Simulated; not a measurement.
# K2IrCl6, PBEsol: a self-consistent calculation at fixed positions

Program: an electronic-structure code (development build), plane waves with its own PAW datasets. The cell is a known structure type with other elements put in, at an estimated volume. It was generated, and needn't be a real material.

## Input

Lengths are in Å, energies in eV and positions fractional. Keys for the starting density, mixing and convergence are left out.

```yaml
crystal:
  lattice:
    - [0.0, 4.78045266, 4.78045266]
    - [4.78045266, 0.0, 4.78045266]
    - [4.78045266, 4.78045266, 0.0]
  atoms:
    - { symbol: K, position: [0.25, 0.25, 0.25] }
    - { symbol: K, position: [0.75, 0.75, 0.75] }
    - { symbol: Ir, position: [0.0, 0.0, 0.0] }
    - { symbol: Cl, position: [0.76098, 0.23902, 0.23902] }
    - { symbol: Cl, position: [0.23902, 0.76098, 0.23902] }
    - { symbol: Cl, position: [0.23902, 0.76098, 0.76098] }
    - { symbol: Cl, position: [0.76098, 0.23902, 0.76098] }
    - { symbol: Cl, position: [0.23902, 0.23902, 0.76098] }
    - { symbol: Cl, position: [0.76098, 0.76098, 0.23902] }
kpoints:
  mp_grid: { grid: [3, 3, 3], shift: [0.0, 0.0, 0.0] }
magnetization:
  spin_polarized: false
scf:
  occupations: { method: fermi_dirac, width: 0.0222 }
  lower_state_search: "off"
hamiltonian:
  pseudopotentials: { kind: paw }
  xc: pbesol
basis:
  ecutwfc: 420
```

## Result

- Free energy: -21206.5512 eV per cell, -2356.2835 eV per atom (its zero depends on the PAW datasets)
- Energy extrapolated to zero smearing: -21206.5333 eV per cell
- Valence electrons: 77
- k-points at the start of the run: 4
- Spin: not polarised

Electrons near each atom are the smooth valence density's integral over a sphere (radii in Å: K 1.40, Ir 1.40, Cl 1.28). The spheres may overlap, only waves up to 11 Å⁻¹ are summed, and the values aren't ionic charges.

| Atom | Electrons |
|---|---|
| K 1 | 7.80 |
| K 2 | 7.80 |
| Ir 3 | 16.31 |
| Cl 4 | 6.26 |
| Cl 5 | 6.26 |
| Cl 6 | 6.26 |
| Cl 7 | 6.26 |
| Cl 8 | 6.26 |
| Cl 9 | 6.26 |

Long-wave Fourier components of the smooth valence density, as its integral over the cell times exp(-iG·r), in electrons:

| h k l | d, Å | Re | Im |
|---|---|---|---|
| 0 0 1 | 5.520 | 16.5 | 0.00 |
| 0 1 0 | 5.520 | 16.5 | 0.00 |
| 1 0 0 | 5.520 | 16.5 | 0.00 |
| 1 1 1 | 5.520 | 16.5 | 0.00 |
| 0 1 1 | 4.780 | 10.5 | 0.00 |
| 1 0 1 | 4.780 | 10.5 | 0.00 |
| 1 1 0 | 4.780 | 10.5 | 0.00 |
| 0 1 -1 | 3.380 | 13.9 | 0.00 |
| 1 0 -1 | 3.380 | 13.9 | 0.00 |
| 1 1 2 | 3.380 | 13.9 | 0.00 |
| 1 -1 0 | 3.380 | 13.9 | 0.00 |
| 1 2 1 | 3.380 | 13.9 | 0.00 |
| 2 1 1 | 3.380 | 13.9 | 0.00 |
| 0 1 2 | 2.883 | 9.02 | 0.00 |

This state isn't known to be the ground state.
